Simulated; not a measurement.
# H8Ir2Mg4, a composed functional +U: a self-consistent calculation at fixed positions

Program: an electronic-structure code (development build), plane waves with its own PAW datasets. The cell is a known structure type with other elements put in, then strained and with its atoms displaced. It was generated, and needn't be a real material.

## Input

Lengths are in Å, energies in eV and positions fractional. Keys for the starting density, mixing and convergence are left out.

```yaml
crystal:
  lattice:
    - [3.560062, 4.288623, -0.030479]
    - [3.522725, -4.257527, 0.01605]
    - [0.009936, 0.026683, -4.900391]
  atoms:
    - { symbol: H, position: [0.306034, 0.750546, 0.501365] }
    - { symbol: H, position: [0.735643, 0.286083, 0.046922] }
    - { symbol: H, position: [0.714592, 0.246289, 0.482303] }
    - { symbol: H, position: [0.276681, 0.717951, 0.97824] }
    - { symbol: Ir, position: [0.15577, 0.857376, 0.72708] }
    - { symbol: Ir, position: [0.833118, 0.117529, 0.213983] }
    - { symbol: H, position: [0.881866, 0.675413, 0.787341] }
    - { symbol: H, position: [0.152824, 0.376903, 0.253301] }
    - { symbol: H, position: [0.63854, 0.868592, 0.236952] }
    - { symbol: H, position: [0.339776, 0.129709, 0.773671] }
    - { symbol: Mg, position: [0.656026, 0.917626, 0.742666] }
    - { symbol: Mg, position: [0.328068, 0.051948, 0.279817] }
    - { symbol: Mg, position: [0.929363, 0.669444, 0.244604] }
    - { symbol: Mg, position: [0.07456, 0.351568, 0.743279] }
kpoints:
  mp_grid: { grid: [4, 4, 4], shift: [0.0, 0.5, 0.0] }
magnetization:
  spin_polarized: false
scf:
  occupations: { method: fermi_dirac }
  lower_state_search: "off"
hamiltonian:
  pseudopotentials: { kind: paw }
  xc: { exchange: r2scan, correlation: pbesol }
  hubbard:
    projectors: all-electron-ortho-atomic
    sites: [{ species: Ir, l: d, u_eff: 0.52 }]
basis:
  ecutwfc: 500
```

## Result

- Free energy: -31768.9225 eV per cell, -2269.2087 eV per atom (its zero depends on the PAW datasets)
- Energy extrapolated to zero smearing: -31768.8731 eV per cell
- Valence electrons: 82
- k-points at the start of the run: 32
- Spin: not polarised

Electrons near each atom are the smooth valence density's integral over a sphere (radii in Å: H 0.66, Ir 1.40, Mg 1.40). The spheres may overlap, only waves up to 11 Å⁻¹ are summed, and the values aren't ionic charges.

| Atom | Electrons |
|---|---|
| H 1 | 0.79 |
| H 2 | 0.89 |
| H 3 | 0.71 |
| H 4 | 0.71 |
| Ir 5 | 16.59 |
| Ir 6 | 16.60 |
| H 7 | 0.73 |
| H 8 | 0.62 |
| H 9 | 0.77 |
| H 10 | 0.72 |
| Mg 11 | 9.02 |
| Mg 12 | 9.09 |
| Mg 13 | 9.02 |
| Mg 14 | 8.91 |

Eigenvalues of the Hubbard occupation matrices (for one spin):

- Ir 5 5d: 0.71 0.75 0.90 0.94 0.94
- Ir 6 5d: 0.69 0.75 0.92 0.94 0.94

Long-wave Fourier components of the smooth valence density, as its integral over the cell times exp(-iG·r), in electrons:

| h k l | d, Å | Re | Im |
|---|---|---|---|
| 1 0 0 | 5.477 | 21.4 | -0.27 |
| 0 1 0 | 5.430 | 26.0 | 3.86 |
| 0 0 1 | 4.900 | -0.56 | 0.05 |
| 1 -1 0 | 4.273 | -13.0 | 0.50 |
| 1 0 1 | 3.670 | 15.3 | 5.31 |
| 0 1 -1 | 3.645 | 9.66 | 0.04 |
| 1 0 -1 | 3.634 | -12.4 | 4.83 |
| 0 1 1 | 3.631 | -11.6 | -4.51 |
| 1 1 0 | 3.541 | -2.51 | 2.05 |
| 1 -1 1 | 3.238 | -5.47 | 3.33 |
| 1 -1 -1 | 3.203 | 6.22 | 4.85 |
| 1 1 1 | 2.876 | 4.83 | 0.53 |
| 1 1 -1 | 2.865 | -1.41 | 3.16 |
| 2 0 0 | 2.738 | -8.94 | -1.24 |

This state isn't known to be the ground state.
